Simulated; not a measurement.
# CaMg2Sb2, r2SCAN: a self-consistent calculation at fixed positions

Program: an electronic-structure code (development build), plane waves with its own PAW datasets. The cell is strained, with displaced atoms. It was generated, and needn't be a real material.

## Input

Lengths are in Å, energies in eV and positions fractional. Keys for the starting density, mixing and convergence are left out.

```yaml
crystal:
  lattice:
    - [4.530464, -0.011957, -0.073458]
    - [-2.275587, 3.950478, 0.018657]
    - [-0.119487, -0.033943, 7.516779]
  atoms:
    - { symbol: Ca, position: [0.002978, 0.006397, 0.00975] }
    - { symbol: Mg, position: [0.339571, 0.674279, 0.631328] }
    - { symbol: Mg, position: [0.656494, 0.333809, 0.364152] }
    - { symbol: Sb, position: [0.324357, 0.670161, 0.24125] }
    - { symbol: Sb, position: [0.670888, 0.326658, 0.756052] }
kpoints:
  mp_grid: { grid: [5, 5, 3], shift: [0.5, 0.5, 0.0] }
magnetization:
  spin_polarized: false
scf:
  occupations: { method: fermi_dirac }
  lower_state_search: "off"
hamiltonian:
  pseudopotentials: { kind: paw }
  xc: r2scan
basis:
  ecutwfc: 500
```

## Result

- Free energy: -18677.0582 eV per cell, -3735.4116 eV per atom (its zero depends on the PAW datasets)
- Energy extrapolated to zero smearing: -18677.0582 eV per cell
- Valence electrons: 60
- k-points at the start of the run: 38
- Spin: not polarised

Electrons near each atom are the smooth valence density's integral over a sphere (radii in Å: Ca 1.40, Mg 1.40, Sb 1.40). The spheres may overlap, only waves up to 11 Å⁻¹ are summed, and the values aren't ionic charges.

| Atom | Electrons |
|---|---|
| Ca 1 | 8.41 |
| Mg 2 | 8.94 |
| Mg 3 | 8.94 |
| Sb 4 | 13.37 |
| Sb 5 | 13.34 |

Long-wave Fourier components of the smooth valence density, as the integral over the cell of the density times exp(-iG·r), in electrons:

| h k l | d, Å | Re | Im |
|---|---|---|---|
| 0 0 1 | 7.514 | -2.27 | -0.68 |
| 0 1 0 | 3.944 | -11.1 | -0.18 |
| 1 -1 0 | 3.937 | -13.0 | -0.19 |
| 1 0 0 | 3.918 | -11.9 | -0.39 |
| 0 0 2 | 3.757 | -16.3 | -1.22 |
| 1 0 -1 | 3.521 | 19.9 | 0.38 |
| 1 -1 -1 | 3.521 | 3.64 | 0.93 |
| 0 1 -1 | 3.506 | 2.66 | -0.48 |
| 0 1 1 | 3.479 | 18.5 | -0.25 |
| 1 -1 1 | 3.454 | 17.1 | -0.29 |
| 1 0 1 | 3.429 | 2.87 | -0.53 |
| 1 0 -2 | 2.757 | 26.3 | 0.34 |
| 1 -1 -2 | 2.750 | 1.91 | 0.54 |
| 0 1 -2 | 2.733 | 0.41 | 0.98 |

This state isn't known to be the ground state.
